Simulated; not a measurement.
# Ru2Y, LDA: a self-consistent calculation at fixed positions

Program: an electronic-structure code (development build), plane waves with its own PAW datasets. The cell is a known structure type with other elements put in, at an estimated volume. It was generated, and needn't be a real material.

## Input

Lengths are in Å, energies in eV and positions fractional. Keys for the starting density, mixing and convergence are left out.

```yaml
crystal:
  lattice:
    - [4.06488036, 0.0, 0.0]
    - [-2.03244018, 3.52029027, 0.0]
    - [0.0, 0.0, 3.96270436]
  atoms:
    - { symbol: Ru, position: [0.3333, 0.6667, 0.5], spin: 2, spin_axis: [1.0, 0.0, 0.0] }
    - { symbol: Ru, position: [0.6666, 0.3333, 0.5], spin: 2, spin_axis: [1.0, 0.0, 0.0] }
    - { symbol: "Y", position: [0.0, 0.0, 0.0] }
kpoints:
  mp_grid: { grid: [5, 5, 5], shift: [0.0, 0.0, 0.5] }
magnetization:
  noncollinear: true
  spin_orbit: false
  spin_spiral: { q: [0.0, 0.0, 0.0] }
scf:
  occupations: { method: gaussian, width: 0.0734 }
hamiltonian:
  pseudopotentials: { kind: paw }
  xc: lda
basis:
  ecutwfc: 420
```

## Result

- Free energy: -15262.0003 eV per cell, -5087.3334 eV per atom (its zero depends on the PAW datasets)
- Energy extrapolated to zero smearing: -15261.9978 eV per cell
- Valence electrons: 43
- k-points at the start of the run: 27
- Spin: spinor wavefunctions, with every site's spin moment under 0.01 μB

Electrons near each atom are the smooth valence density's integral over a sphere (radii in Å: Ru 1.40, Y 1.40). The spheres may overlap, only waves up to 11 Å⁻¹ are summed, and the values aren't ionic charges.

| Atom | Electrons |
|---|---|
| Ru 1 | 15.57 |
| Ru 2 | 15.57 |
| Y 3 | 8.96 |

Long-wave Fourier components of the smooth valence density, as its integral over the cell times exp(-iG·r), in electrons:

| h k l | d, Å | Re | Im |
|---|---|---|---|
| 0 0 1 | 3.963 | -16.8 | 0.00 |
| 0 1 0 | 3.520 | -4.74 | 0.00 |
| 1 0 0 | 3.520 | -4.75 | 0.00 |
| 1 -1 0 | 3.520 | -4.75 | 0.00 |
| 0 1 1 | 2.632 | 12.8 | 0.00 |
| 0 1 -1 | 2.632 | 12.8 | 0.00 |
| 1 0 1 | 2.632 | 12.8 | 0.00 |
| 1 0 -1 | 2.632 | 12.8 | 0.00 |
| 1 -1 1 | 2.632 | 12.8 | 0.00 |
| 1 -1 -1 | 2.632 | 12.8 | 0.00 |
| 1 1 0 | 2.032 | 14.8 | 0.00 |
| 1 -2 0 | 2.032 | 14.8 | 0.00 |
| 2 -1 0 | 2.032 | 14.8 | 0.01 |
| 0 0 2 | 1.981 | 14.0 | 0.00 |

This state isn't known to be the ground state.
